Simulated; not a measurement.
# Rb4O6Y2, a composed functional: a self-consistent calculation at fixed positions

Program: an electronic-structure code (development build), plane waves with its own PAW datasets. The cell is a known structure type with other elements put in, then strained and with its atoms displaced. It was generated, and needn't be a real material.

## Input

Lengths are in Å, energies in eV and positions fractional. Keys for the starting density, mixing and convergence are left out.

```yaml
crystal:
  lattice:
    - [5.341635, 3.63945, -0.046609]
    - [5.423591, -3.760442, -0.060932]
    - [0.060118, -0.011821, -6.114208]
  atoms:
    - { symbol: Rb, position: [0.485722, 0.188047, 0.745987] }
    - { symbol: Rb, position: [0.534274, 0.796694, 0.241115] }
    - { symbol: Rb, position: [0.820914, 0.506633, 0.759366] }
    - { symbol: Rb, position: [0.177937, 0.493749, 0.262035] }
    - { symbol: O, position: [0.376743, 0.646253, 0.835782] }
    - { symbol: O, position: [0.646293, 0.362862, 0.363101] }
    - { symbol: O, position: [0.132807, 0.126457, 0.995837] }
    - { symbol: O, position: [0.864046, 0.863263, 0.504122] }
    - { symbol: O, position: [0.864405, 0.8669, 0.000912] }
    - { symbol: O, position: [0.130889, 0.136744, 0.505881] }
    - { symbol: "Y", position: [0.092287, 0.90714, 0.735179] }
    - { symbol: "Y", position: [0.921599, 0.098283, 0.238295] }
kpoints:
  mp_grid: { grid: [3, 3, 3], shift: [0.0, 0.5, 0.0] }
magnetization:
  spin_polarized: false
scf:
  occupations: { method: fermi_dirac, width: 0.0108 }
  lower_state_search: "off"
hamiltonian:
  pseudopotentials: { kind: paw }
  xc: { exchange: b88, correlation: none }
basis:
  ecutwfc: 420
```

## Result

- Free energy: -23914.1923 eV per cell, -1992.8494 eV per atom (its zero depends on the PAW datasets)
- Energy extrapolated to zero smearing: -23914.1839 eV per cell
- Valence electrons: 94
- k-points at the start of the run: 14
- Spin: not polarised

Electrons near each atom are the smooth valence density's integral over a sphere (radii in Å: Rb 1.40, O 0.95, Y 1.40). The spheres may overlap, only waves up to 11 Å⁻¹ are summed, and the values aren't ionic charges.

| Atom | Electrons |
|---|---|
| Rb 1 | 7.49 |
| Rb 2 | 7.49 |
| Rb 3 | 7.50 |
| Rb 4 | 7.48 |
| O 5 | 5.53 |
| O 6 | 5.52 |
| O 7 | 5.65 |
| O 8 | 5.60 |
| O 9 | 5.59 |
| O 10 | 5.64 |
| Y 11 | 9.32 |
| Y 12 | 9.29 |

Long-wave Fourier components of the smooth valence density, as its integral over the cell times exp(-iG·r), in electrons:

| h k l | d, Å | Re | Im |
|---|---|---|---|
| 0 1 0 | 6.161 | 13.2 | 0.39 |
| 0 0 1 | 6.113 | -0.89 | 1.11 |
| 1 0 0 | 6.034 | 14.8 | 1.01 |
| 1 1 0 | 5.381 | 12.5 | -2.15 |
| 0 1 1 | 4.371 | -3.22 | 5.79 |
| 1 0 1 | 4.312 | 5.06 | -4.50 |
| 0 1 -1 | 4.309 | 5.18 | 4.16 |
| 1 0 -1 | 4.277 | -5.45 | -2.48 |
| 1 1 1 | 4.079 | -0.77 | -0.69 |
| 1 1 -1 | 4.000 | -0.31 | -1.97 |
| 1 -1 0 | 3.699 | 18.4 | 0.16 |
| 1 2 0 | 3.256 | -1.46 | -0.28 |
| 2 1 0 | 3.200 | -1.25 | -0.87 |
| 1 -1 -1 | 3.170 | -19.2 | 6.44 |

This state isn't known to be the ground state.
